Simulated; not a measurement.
# C6Sc2Al6, r2SCAN: a self-consistent calculation at fixed positions

Program: an electronic-structure code (development build), plane waves with its own PAW datasets. The cell is strained, with displaced atoms. It was generated, and needn't be a real material.

## Input

Lengths are in Å, energies in eV and positions fractional. Keys for the starting density, mixing and convergence are left out.

```yaml
crystal:
  lattice:
    - [3.316917, -0.002202, 0.002522]
    - [-1.660365, 2.872652, 0.000332]
    - [0.01261, 0.009199, 16.597292]
  atoms:
    - { symbol: C, position: [0.329727, 0.70284, 0.25686] }
    - { symbol: C, position: [0.700475, 0.345006, 0.742661] }
    - { symbol: C, position: [0.349984, 0.620145, 0.587401] }
    - { symbol: C, position: [0.646217, 0.309137, 0.092824] }
    - { symbol: C, position: [0.326789, 0.640782, 0.917888] }
    - { symbol: C, position: [0.620543, 0.300695, 0.415645] }
    - { symbol: Sc, position: [0.046498, 0.020037, 0.005399] }
    - { symbol: Sc, position: [0.971819, 0.012128, 0.501933] }
    - { symbol: Al, position: [0.374568, 0.694582, 0.127686] }
    - { symbol: Al, position: [0.692946, 0.329785, 0.635722] }
    - { symbol: Al, position: [0.330759, 0.624061, 0.369233] }
    - { symbol: Al, position: [0.626085, 0.280201, 0.867753] }
    - { symbol: Al, position: [0.424975, 0.731838, 0.760277] }
    - { symbol: Al, position: [0.718074, 0.334097, 0.25991] }
kpoints:
  mp_grid: { grid: [6, 6, 1], shift: [0.0, 0.0, 0.0] }
magnetization:
  spin_polarized: false
scf:
  occupations: { method: cold, width: 0.1066 }
  lower_state_search: "off"
hamiltonian:
  pseudopotentials: { kind: paw }
  xc: r2scan
basis:
  ecutwfc: 500
```

## Result

- Free energy: -9037.4944 eV per cell, -645.5353 eV per atom (its zero depends on the PAW datasets)
- Energy extrapolated to zero smearing: -9037.4943 eV per cell
- Valence electrons: 64
- k-points at the start of the run: 20
- Spin: not polarised

Electrons near each atom are the smooth valence density's integral over a sphere (radii in Å: C 1.06, Sc 1.40, Al 1.40). The spheres may overlap, only waves up to 11 Å⁻¹ are summed, and the values aren't ionic charges.

| Atom | Electrons |
|---|---|
| C 1 | 4.30 |
| C 2 | 4.32 |
| C 3 | 3.93 |
| C 4 | 4.02 |
| C 5 | 3.89 |
| C 6 | 3.95 |
| Sc 7 | 9.84 |
| Sc 8 | 9.84 |
| Al 9 | 3.01 |
| Al 10 | 3.20 |
| Al 11 | 3.17 |
| Al 12 | 2.86 |
| Al 13 | 3.17 |
| Al 14 | 3.26 |

Long-wave Fourier components of the smooth valence density, as its integral over the cell times exp(-iG·r), in electrons:

| h k l | d, Å | Re | Im |
|---|---|---|---|
| 0 0 1 | 16.597 | -0.35 | -0.29 |
| 0 0 2 | 8.299 | 13.9 | -0.65 |
| 0 0 3 | 5.532 | 0.87 | -0.75 |
| 0 0 4 | 4.149 | 12.5 | -1.43 |
| 0 0 5 | 3.320 | -1.51 | -0.30 |
| 1 -1 0 | 2.874 | 3.81 | 0.90 |
| 0 1 0 | 2.872 | 4.11 | -2.05 |
| 1 0 0 | 2.871 | 2.62 | -0.81 |
| 1 -1 1 | 2.832 | -1.06 | -1.82 |
| 1 -1 -1 | 2.831 | 0.04 | -3.14 |
| 0 1 1 | 2.830 | 0.96 | -1.27 |
| 1 0 1 | 2.829 | -0.82 | -2.42 |
| 0 1 -1 | 2.829 | -0.18 | 1.37 |
| 1 0 -1 | 2.828 | 1.33 | -3.29 |

This state isn't known to be the ground state.
